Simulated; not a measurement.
# Ca2Au2S2, a composed functional: a self-consistent calculation at fixed positions

Program: an electronic-structure code (development build), plane waves with its own PAW datasets. The cell is a known structure type with other elements put in, at an estimated volume. It was generated, and needn't be a real material.

## Input

Lengths are in Å, energies in eV and positions fractional. Keys for the starting density, mixing and convergence are left out.

```yaml
crystal:
  lattice:
    - [3.027986, 3.770573, 0.0]
    - [3.027986, -3.770573, 0.0]
    - [0.0, 0.0, -6.263474]
  atoms:
    - { symbol: Ca, position: [0.373, 0.627, 0.75] }
    - { symbol: Ca, position: [0.627, 0.373, 0.25] }
    - { symbol: Au, position: [0.0, 0.0, 0.0] }
    - { symbol: Au, position: [0.0, 0.0, 0.5] }
    - { symbol: S, position: [0.792, 0.208, 0.75] }
    - { symbol: S, position: [0.208, 0.792, 0.25] }
kpoints:
  mp_grid: { grid: [4, 4, 3], shift: [0.5, 0.5, 0.5] }
magnetization:
  spin_polarized: false
scf:
  occupations: { method: fermi_dirac }
  lower_state_search: "off"
hamiltonian:
  pseudopotentials: { kind: paw }
  xc: { exchange: r2scan, correlation: pbesol }
total_charge: -1
basis:
  ecutwfc: 500
```

## Result

- Free energy: -31815.3051 eV per cell, -5302.5508 eV per atom (its zero depends on the PAW datasets)
- Energy extrapolated to zero smearing: -31815.2246 eV per cell
- Valence electrons: 71
- k-points at the start of the run: 12
- Spin: not polarised

Electrons near each atom are the smooth valence density's integral over a sphere (radii in Å: Ca 1.40, Au 1.40, S 1.32). The spheres may overlap, only waves up to 11 Å⁻¹ are summed, and the values aren't ionic charges.

| Atom | Electrons |
|---|---|
| Ca 1 | 8.42 |
| Ca 2 | 8.42 |
| Au 3 | 18.25 |
| Au 4 | 18.25 |
| S 5 | 5.77 |
| S 6 | 5.77 |

Long-wave Fourier components of the smooth valence density, as its integral over the cell times exp(-iG·r), in electrons:

| h k l | d, Å | Re | Im |
|---|---|---|---|
| 0 1 0 | 4.722 | 22.7 | 0.00 |
| 1 0 0 | 4.722 | 22.7 | 0.00 |
| 1 -1 0 | 3.771 | 21.2 | 0.00 |
| 0 1 1 | 3.771 | -2.51 | 0.00 |
| 0 1 -1 | 3.771 | 2.51 | 0.00 |
| 1 0 1 | 3.771 | 2.51 | 0.00 |
| 1 0 -1 | 3.771 | -2.51 | 0.00 |
| 1 -1 1 | 3.230 | -14.5 | 0.00 |
| 1 -1 -1 | 3.230 | 14.5 | 0.00 |
| 0 0 2 | 3.132 | 7.10 | 0.00 |
| 1 1 0 | 3.028 | 39.9 | 0.00 |
| 0 1 2 | 2.610 | 26.3 | 0.00 |
| 0 1 -2 | 2.610 | 26.3 | 0.00 |
| 1 0 2 | 2.610 | 26.3 | 0.00 |

This state isn't known to be the ground state.
